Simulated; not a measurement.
# Fe2Nb2O8, PBE: a self-consistent calculation at fixed positions

Program: an electronic-structure code (development build), plane waves with its own PAW datasets. The cell is strained, with displaced atoms. It was generated, and needn't be a real material.

## Input

Lengths are in Å, energies in eV and positions fractional. Keys for the starting density, mixing and convergence are left out.

```yaml
crystal:
  lattice:
    - [-0.007474, 3.918177, 0.029951]
    - [6.328807, -1.971285, -0.149483]
    - [2.178342, -0.053668, -6.33574]
  atoms:
    - { symbol: Fe, position: [0.177645, 0.376273, 0.223601] }
    - { symbol: Fe, position: [0.797014, 0.611863, 0.792321] }
    - { symbol: Nb, position: [0.107814, 0.208827, 0.780532] }
    - { symbol: Nb, position: [0.89913, 0.789741, 0.240966] }
    - { symbol: O, position: [0.255755, 0.515643, 0.858034] }
    - { symbol: O, position: [0.72807, 0.47625, 0.138645] }
    - { symbol: O, position: [0.351258, 0.723432, 0.205249] }
    - { symbol: O, position: [0.637774, 0.276289, 0.806914] }
    - { symbol: O, position: [0.043222, 0.115784, 0.141652] }
    - { symbol: O, position: [0.950353, 0.886982, 0.864364] }
    - { symbol: O, position: [0.155543, 0.276477, 0.490938] }
    - { symbol: O, position: [0.868936, 0.715774, 0.517033] }
kpoints:
  mp_grid: { grid: [5, 3, 3], shift: [0.5, 0.5, 0.5] }
magnetization:
  spin_polarized: false
scf:
  occupations: { method: fermi_dirac }
  lower_state_search: "off"
hamiltonian:
  pseudopotentials: { kind: paw }
  xc: pbe
basis:
  ecutwfc: 420
```

## Result

- Free energy: -22607.1974 eV per cell, -1883.9331 eV per atom (its zero depends on the PAW datasets)
- Energy extrapolated to zero smearing: -22607.0080 eV per cell
- Valence electrons: 106
- k-points at the start of the run: 23
- Spin: not polarised

Electrons near each atom are the smooth valence density's integral over a sphere (radii in Å: Fe 1.40, Nb 1.40, O 0.95). The spheres may overlap, only waves up to 11 Å⁻¹ are summed, and the values aren't ionic charges.

| Atom | Electrons |
|---|---|
| Fe 1 | 16.46 |
| Fe 2 | 16.35 |
| Nb 3 | 11.96 |
| Nb 4 | 12.11 |
| O 5 | 5.60 |
| O 6 | 5.56 |
| O 7 | 5.71 |
| O 8 | 5.72 |
| O 9 | 5.72 |
| O 10 | 5.70 |
| O 11 | 5.82 |
| O 12 | 5.87 |

Long-wave Fourier components of the smooth valence density, as its integral over the cell times exp(-iG·r), in electrons:

| h k l | d, Å | Re | Im |
|---|---|---|---|
| 0 0 1 | 6.287 | 15.6 | -0.39 |
| 0 1 0 | 5.938 | -22.5 | -1.16 |
| 0 1 1 | 5.332 | -0.30 | -1.59 |
| 0 1 -1 | 3.723 | -5.10 | -0.20 |
| 1 0 0 | 3.722 | 30.5 | -0.11 |
| 1 -1 0 | 3.719 | 30.0 | -0.59 |
| 1 -1 -1 | 3.388 | -15.3 | -1.32 |
| 1 0 1 | 3.343 | -14.4 | -0.40 |
| 0 1 2 | 3.287 | 8.86 | -0.71 |
| 0 0 2 | 3.144 | -35.8 | 4.04 |
| 0 2 1 | 3.135 | 32.4 | 1.40 |
| 1 0 -1 | 3.079 | 15.5 | 3.24 |
| 1 -1 1 | 3.042 | 15.8 | 0.95 |
| 0 2 0 | 2.969 | -16.4 | 0.04 |

This state isn't known to be the ground state.
